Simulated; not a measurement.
# Sr2Ni4Ga8, PBEsol: a self-consistent calculation at fixed positions

Program: an electronic-structure code (development build), plane waves with its own PAW datasets. The cell is a known structure type with other elements put in, at an estimated volume. It was generated, and needn't be a real material.

## Input

Lengths are in Å, energies in eV and positions fractional. Keys for the starting density, mixing and convergence are left out.

```yaml
crystal:
  lattice:
    - [-5.154931, 0.0, 0.0]
    - [2.577466, 0.0, 9.409625]
    - [2.577466, 4.745042, 0.0]
  atoms:
    - { symbol: Sr, position: [0.625, 0.25, 0.25] }
    - { symbol: Sr, position: [0.375, 0.75, 0.75] }
    - { symbol: Ni, position: [0.00541, 0.01082, 0.25] }
    - { symbol: Ni, position: [0.24459, 0.48918, 0.25] }
    - { symbol: Ni, position: [0.99459, 0.98918, 0.75] }
    - { symbol: Ni, position: [0.75541, 0.51082, 0.75] }
    - { symbol: Ga, position: [0.32329, 0.13734, 0.63626] }
    - { symbol: Ga, position: [0.81405, 0.13734, 0.86374] }
    - { symbol: Ga, position: [0.04969, 0.36266, 0.86374] }
    - { symbol: Ga, position: [0.31297, 0.36266, 0.63626] }
    - { symbol: Ga, position: [0.67671, 0.86266, 0.36374] }
    - { symbol: Ga, position: [0.18595, 0.86266, 0.13626] }
    - { symbol: Ga, position: [0.95031, 0.63734, 0.13626] }
    - { symbol: Ga, position: [0.68703, 0.63734, 0.36374] }
kpoints:
  mp_grid: { grid: [4, 2, 4], shift: [0.0, 0.0, 0.0] }
magnetization:
  spin_polarized: false
scf:
  occupations: { method: gaussian, width: 0.0187 }
  lower_state_search: "off"
hamiltonian:
  pseudopotentials: { kind: paw }
  xc: pbesol
basis:
  ecutwfc: 420
```

## Result

- Free energy: -60147.9142 eV per cell, -4296.2796 eV per atom (its zero depends on the PAW datasets)
- Energy extrapolated to zero smearing: -60147.9138 eV per cell
- Valence electrons: 196
- k-points at the start of the run: 14
- Spin: not polarised

Electrons near each atom are the smooth valence density's integral over a sphere (radii in Å: Sr 1.40, Ni 1.38, Ga 1.40). The spheres may overlap, only waves up to 11 Å⁻¹ are summed, and the values aren't ionic charges.

| Atom | Electrons |
|---|---|
| Sr 1 | 8.16 |
| Sr 2 | 8.16 |
| Ni 3 | 18.16 |
| Ni 4 | 18.16 |
| Ni 5 | 18.16 |
| Ni 6 | 18.16 |
| Ga 7 | 12.75 |
| Ga 8 | 12.75 |
| Ga 9 | 12.75 |
| Ga 10 | 12.75 |
| Ga 11 | 12.75 |
| Ga 12 | 12.75 |
| Ga 13 | 12.75 |
| Ga 14 | 12.75 |

Long-wave Fourier components of the smooth valence density, as its integral over the cell times exp(-iG·r), in electrons:

| h k l | d, Å | Re | Im |
|---|---|---|---|
| 0 2 0 | 4.705 | 35.8 | 0.00 |
| 1 0 -1 | 4.404 | 34.1 | 0.00 |
| 1 -1 0 | 4.404 | 34.1 | 0.00 |
| 1 -1 -1 | 4.404 | -34.1 | 0.00 |
| 1 0 0 | 4.404 | 34.1 | 0.00 |
| 0 1 1 | 4.237 | 31.7 | 0.00 |
| 0 1 -1 | 4.237 | -31.7 | 0.00 |
| 1 -2 0 | 3.672 | 8.06 | 0.00 |
| 1 1 -1 | 3.672 | -8.06 | 0.00 |
| 1 -2 -1 | 3.672 | 8.06 | 0.00 |
| 1 1 0 | 3.672 | 8.06 | 0.00 |
| 1 2 0 | 2.895 | 57.8 | 0.00 |
| 1 2 -1 | 2.895 | 57.8 | 0.00 |
| 1 -3 0 | 2.895 | 57.8 | 0.00 |

This state isn't known to be the ground state.
